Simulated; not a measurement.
# B2Fe2Ho, PBE: a self-consistent calculation at fixed positions

Program: an electronic-structure code (development build), plane waves with its own PAW datasets. The cell matches entry 1510689 of the Crystallography Open Database, at 0.982 times its volume per atom.

## Input

Lengths are in Å, energies in eV and positions fractional. Keys for the starting density, mixing and convergence are left out.

```yaml
crystal:
  lattice:
    - [0.0, 3.50609, 0.0]
    - [3.50609, 0.0, 0.0]
    - [1.753045, 1.753045, -4.684562]
  atoms:
    - { symbol: B, position: [0.375, 0.375, 0.25] }
    - { symbol: B, position: [0.625, 0.625, 0.75] }
    - { symbol: Fe, position: [0.75, 0.25, 0.5] }
    - { symbol: Fe, position: [0.25, 0.75, 0.5] }
    - { symbol: Ho, position: [0.0, 0.0, 0.0] }
kpoints:
  mp_grid: { grid: [6, 6, 4], shift: [0.0, 0.0, 0.5] }
magnetization:
  spin_polarized: false
scf:
  occupations: { method: fermi_dirac }
  lower_state_search: "off"
hamiltonian:
  pseudopotentials: { kind: paw }
  xc: pbe
basis:
  ecutwfc: 420
```

## Result

- Free energy: -20591.3914 eV per cell, -4118.2783 eV per atom (its zero depends on the PAW datasets)
- Energy extrapolated to zero smearing: -20591.0176 eV per cell
- Valence electrons: 59
- k-points at the start of the run: 42
- Spin: not polarised

Electrons near each atom are the smooth valence density's integral over a sphere (radii in Å: B 1.15, Fe 1.40, Ho 1.40). The spheres may overlap, only waves up to 11 Å⁻¹ are summed, and the values aren't ionic charges.

| Atom | Electrons |
|---|---|
| B 1 | 2.93 |
| B 2 | 2.93 |
| Fe 3 | 16.40 |
| Fe 4 | 16.40 |
| Ho 5 | 19.12 |

Long-wave Fourier components of the smooth valence density, as its integral over the cell times exp(-iG·r), in electrons:

| h k l | d, Å | Re | Im |
|---|---|---|---|
| 0 0 1 | 4.685 | -10.5 | 0.00 |
| 0 1 0 | 3.284 | 12.2 | 0.00 |
| 0 1 1 | 3.284 | 12.2 | 0.00 |
| 1 0 0 | 3.284 | 12.2 | 0.00 |
| 1 0 1 | 3.284 | 12.2 | 0.00 |
| 1 1 1 | 2.479 | -6.57 | 0.00 |
| 1 -1 0 | 2.479 | -6.57 | 0.00 |
| 0 0 2 | 2.342 | 28.5 | 0.00 |
| 0 1 2 | 2.332 | 12.2 | 0.00 |
| 0 1 -1 | 2.332 | 12.2 | 0.00 |
| 1 0 2 | 2.332 | 12.2 | 0.00 |
| 1 0 -1 | 2.332 | 12.2 | 0.00 |
| 1 1 0 | 2.191 | 28.5 | 0.00 |
| 1 1 2 | 2.191 | 28.5 | 0.00 |

This state isn't known to be the ground state.
